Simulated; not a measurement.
# Li2SnCu, PBE: a self-consistent calculation at fixed positions

Program: an electronic-structure code (development build), plane waves with its own PAW datasets. The cell is strained, with displaced atoms. It was generated, and needn't be a real material.

## Input

Lengths are in Å, energies in eV and positions fractional. Keys for the starting density, mixing and convergence are left out.

```yaml
crystal:
  lattice:
    - [0.108181, 3.245669, 3.216257]
    - [3.142839, 0.058204, 3.266235]
    - [3.138146, 3.290953, 0.062897]
  atoms:
    - { symbol: Li, position: [0.438595, 0.465273, 0.514612] }
    - { symbol: Sn, position: [0.972248, 0.010246, 0.98544] }
    - { symbol: Cu, position: [0.786017, 0.735761, 0.705621] }
    - { symbol: Li, position: [0.267552, 0.188028, 0.287707] }
kpoints:
  mp_grid: { grid: [5, 5, 5], shift: [0.0, 0.5, 0.5] }
magnetization:
  spin_polarized: false
scf:
  occupations: { method: fermi_dirac }
  lower_state_search: "off"
hamiltonian:
  pseudopotentials: { kind: paw }
  xc: pbe
basis:
  ecutwfc: 420
```

## Result

- Free energy: -13059.7088 eV per cell, -3264.9272 eV per atom (its zero depends on the PAW datasets)
- Energy extrapolated to zero smearing: -13059.6841 eV per cell
- Valence electrons: 39
- k-points at the start of the run: 63
- Spin: not polarised

Electrons near each atom are the smooth valence density's integral over a sphere (radii in Å: Li 1.40, Sn 1.40, Cu 1.40). The spheres may overlap, only waves up to 11 Å⁻¹ are summed, and the values aren't ionic charges.

| Atom | Electrons |
|---|---|
| Li 1 | 2.80 |
| Sn 2 | 12.36 |
| Cu 3 | 18.44 |
| Li 4 | 2.89 |

Long-wave Fourier components of the smooth valence density, as the integral over the cell of the density times exp(-iG·r), in electrons:

| h k l | d, Å | Re | Im |
|---|---|---|---|
| 1 1 1 | 3.757 | 9.83 | -12.7 |
| 0 1 0 | 3.666 | 6.87 | 12.7 |
| 0 0 1 | 3.658 | 2.54 | 14.2 |
| 1 0 0 | 3.587 | 10.6 | 14.1 |
| 1 0 1 | 3.238 | -6.61 | 2.75 |
| 1 1 0 | 3.208 | -6.56 | 3.58 |
| 0 1 1 | 3.084 | -5.39 | -5.14 |
| 2 1 1 | 2.283 | 20.7 | 2.32 |
| 0 1 -1 | 2.275 | 21.0 | -1.88 |
| 1 1 2 | 2.270 | 20.1 | 7.18 |
| 1 2 1 | 2.264 | 20.7 | 5.40 |
| 1 -1 0 | 2.197 | 20.1 | -2.88 |
| 1 0 -1 | 2.184 | 19.2 | -4.48 |
| 2 1 2 | 1.969 | 0.91 | 10.8 |

This state isn't known to be the ground state.
